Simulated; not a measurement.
# F2PtAl, r2SCAN with spin-orbit coupling: a self-consistent calculation at fixed positions

Program: an electronic-structure code (development build), plane waves with its own PAW datasets. The cell is a known structure type with other elements put in, then strained and with its atoms displaced. It was generated, and needn't be a real material.

## Input

Lengths are in Å, energies in eV and positions fractional. Keys for the starting density, mixing and convergence are left out.

```yaml
crystal:
  lattice:
    - [-0.000876, 2.896066, 2.894547]
    - [2.895515, -0.002003, 2.895674]
    - [2.890107, 2.891785, 0.003405]
  atoms:
    - { symbol: F, position: [0.213971, 0.270876, 0.295521] }
    - { symbol: F, position: [0.482769, 0.498453, 0.552638] }
    - { symbol: Pt, position: [0.710077, 0.793582, 0.733375] }
    - { symbol: Al, position: [0.979594, 0.010685, 0.005502] }
kpoints:
  mp_grid: { grid: [5, 5, 5], shift: [0.5, 0.5, 0.0] }
magnetization:
  noncollinear: true
  spin_orbit: true
scf:
  occupations: { method: fermi_dirac }
hamiltonian:
  pseudopotentials: { kind: paw_fr }
  xc: r2scan
basis:
  ecutwfc: 500
```

## Result

- Free energy: -14669.8732 eV per cell, -3667.4683 eV per atom (its zero depends on the PAW datasets)
- Energy extrapolated to zero smearing: -14669.8525 eV per cell
- Valence electrons: 35
- k-points at the start of the run: 63
- Spin: spinor wavefunctions, with every site's spin moment under 0.01 μB

Electrons near each atom are the smooth valence density's integral over a sphere (radii in Å: F 0.96, Pt 1.40, Al 1.40). The spheres may overlap, only waves up to 11 Å⁻¹ are summed, and the values aren't ionic charges.

| Atom | Electrons |
|---|---|
| F 1 | 6.67 |
| F 2 | 6.64 |
| Pt 3 | 17.00 |
| Al 4 | 2.12 |

Long-wave Fourier components of the smooth valence density, as its integral over the cell times exp(-iG·r), in electrons:

| h k l | d, Å | Re | Im |
|---|---|---|---|
| 0 1 0 | 3.345 | -2.58 | 5.68 |
| 1 0 0 | 3.343 | -6.70 | 5.37 |
| 1 1 1 | 3.342 | -2.89 | -4.99 |
| 0 0 1 | 3.337 | -7.61 | 8.11 |
| 1 0 1 | 2.895 | -9.66 | -4.51 |
| 1 1 0 | 2.893 | -10.2 | 0.39 |
| 0 1 1 | 2.893 | -9.90 | 2.25 |
| 1 -1 0 | 2.049 | 13.6 | 5.18 |
| 1 2 1 | 2.047 | 14.5 | -3.41 |
| 2 1 1 | 2.047 | 14.4 | 1.89 |
| 0 1 -1 | 2.046 | 14.0 | -0.48 |
| 1 0 -1 | 2.044 | 13.7 | 4.67 |
| 1 1 2 | 2.044 | 13.6 | -2.74 |
| 2 0 1 | 1.747 | -1.28 | -0.36 |

This state isn't known to be the ground state.
